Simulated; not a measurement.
# Pb4Se4, PBE: a self-consistent calculation at fixed positions

Program: an electronic-structure code (development build), plane waves with its own PAW datasets. The cell is disordered. It was generated, and needn't be a real material.

## Input

Lengths are in Å, energies in eV and positions fractional. Keys for the starting density, mixing and convergence are left out.

```yaml
crystal:
  lattice:
    - [5.446397, -0.353562, 0.169791]
    - [0.265237, 7.573155, -0.49272]
    - [-0.636656, 0.379345, 6.08711]
  atoms:
    - { symbol: Pb, position: [0.764941, 0.967937, 0.924658] }
    - { symbol: Pb, position: [0.347036, 0.727866, 0.156064] }
    - { symbol: Pb, position: [0.410591, 0.577521, 0.655336] }
    - { symbol: Pb, position: [0.908581, 0.416565, 0.198554] }
    - { symbol: Se, position: [0.385666, 0.270881, 0.997823] }
    - { symbol: Se, position: [0.603398, 0.074879, 0.384298] }
    - { symbol: Se, position: [0.872233, 0.331995, 0.694498] }
    - { symbol: Se, position: [0.233271, 0.973467, 0.682673] }
kpoints:
  mp_grid: { grid: [4, 3, 3], shift: [0.0, 0.5, 0.0] }
magnetization:
  spin_polarized: false
scf:
  occupations: { method: fermi_dirac }
  lower_state_search: "off"
hamiltonian:
  pseudopotentials: { kind: paw }
  xc: pbe
basis:
  ecutwfc: 420
```

## Result

- Free energy: -69501.4239 eV per cell, -8687.6780 eV per atom (its zero depends on the PAW datasets)
- Energy extrapolated to zero smearing: -69501.3337 eV per cell
- Valence electrons: 120
- k-points at the start of the run: 19
- Spin: not polarised

Electrons near each atom are the smooth valence density's integral over a sphere (radii in Å: Pb 1.40, Se 1.40). The spheres may overlap, only waves up to 11 Å⁻¹ are summed, and the values aren't ionic charges.

| Atom | Electrons |
|---|---|
| Pb 1 | 11.86 |
| Pb 2 | 11.91 |
| Pb 3 | 11.88 |
| Pb 4 | 11.86 |
| Se 5 | 14.75 |
| Se 6 | 14.72 |
| Se 7 | 14.80 |
| Se 8 | 14.75 |

Long-wave Fourier components of the smooth valence density, as its integral over the cell times exp(-iG·r), in electrons:

| h k l | d, Å | Re | Im |
|---|---|---|---|
| 0 1 0 | 7.590 | 7.46 | -17.7 |
| 0 0 1 | 6.114 | 6.83 | 11.5 |
| 1 0 0 | 5.442 | -15.9 | -2.61 |
| 0 1 -1 | 4.782 | -7.13 | -7.13 |
| 0 1 1 | 4.741 | 0.41 | 2.18 |
| 1 -1 0 | 4.492 | -26.3 | 8.66 |
| 1 1 0 | 4.356 | 7.61 | -5.30 |
| 1 0 -1 | 4.229 | -7.35 | -10.3 |
| 1 0 1 | 3.918 | 5.47 | 3.33 |
| 0 2 0 | 3.795 | 9.95 | 9.38 |
| 1 -1 -1 | 3.725 | 11.6 | -14.3 |
| 1 1 -1 | 3.665 | -21.5 | -0.41 |
| 1 -1 1 | 3.523 | 19.6 | 15.1 |
| 1 1 1 | 3.441 | 5.58 | 26.3 |

This state isn't known to be the ground state.
